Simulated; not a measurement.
# I2Au2, PBE: a self-consistent calculation at fixed positions

Program: an electronic-structure code (development build), plane waves with its own PAW datasets. The cell is disordered. It was generated, and needn't be a real material.

## Input

Lengths are in Å, energies in eV and positions fractional. Keys for the starting density, mixing and convergence are left out.

```yaml
crystal:
  lattice:
    - [4.933527, 0.291874, -0.347184]
    - [0.037714, 5.466852, -1.165968]
    - [-0.506437, 0.608709, 4.665724]
  atoms:
    - { symbol: I, position: [0.384626, 0.883891, 0.37081] }
    - { symbol: I, position: [0.876076, 0.244257, 0.522339] }
    - { symbol: Au, position: [0.828994, 0.7797, 0.933179] }
    - { symbol: Au, position: [0.368218, 0.363507, 0.02939] }
kpoints:
  mp_grid: { grid: [4, 3, 4], shift: [0.0, 0.0, 0.5] }
magnetization:
  spin_polarized: false
scf:
  occupations: { method: fermi_dirac }
  lower_state_search: "off"
hamiltonian:
  pseudopotentials: { kind: paw }
  xc: pbe
basis:
  ecutwfc: 420
```

## Result

- Free energy: -41322.0108 eV per cell, -10330.5027 eV per atom (its zero depends on the PAW datasets)
- Energy extrapolated to zero smearing: -41321.9909 eV per cell
- Valence electrons: 72
- k-points at the start of the run: 24
- Spin: not polarised

Electrons near each atom are the smooth valence density's integral over a sphere (radii in Å: I 1.40, Au 1.40). The spheres may overlap, only waves up to 11 Å⁻¹ are summed, and the values aren't ionic charges.

| Atom | Electrons |
|---|---|
| I 1 | 14.93 |
| I 2 | 14.95 |
| Au 3 | 17.53 |
| Au 4 | 17.53 |

Long-wave Fourier components of the smooth valence density, as its integral over the cell times exp(-iG·r), in electrons:

| h k l | d, Å | Re | Im |
|---|---|---|---|
| 0 1 0 | 5.559 | 3.44 | -1.06 |
| 1 0 0 | 4.873 | -3.59 | 2.78 |
| 0 0 1 | 4.654 | 6.75 | -4.35 |
| 1 1 0 | 3.792 | -5.03 | 2.45 |
| 0 1 -1 | 3.695 | -12.9 | 12.0 |
| 1 0 -1 | 3.678 | 8.16 | -13.6 |
| 1 -1 0 | 3.549 | 6.82 | 4.05 |
| 0 1 1 | 3.454 | -12.4 | 4.53 |
| 1 1 -1 | 3.226 | -9.46 | 35.5 |
| 1 0 1 | 3.122 | -16.8 | 8.99 |
| 1 -1 -1 | 2.930 | 34.3 | -19.3 |
| 0 2 0 | 2.780 | -20.1 | 23.4 |
| 1 -1 1 | 2.726 | 32.7 | -2.06 |
| 1 1 1 | 2.718 | -21.2 | 27.7 |

This state isn't known to be the ground state.
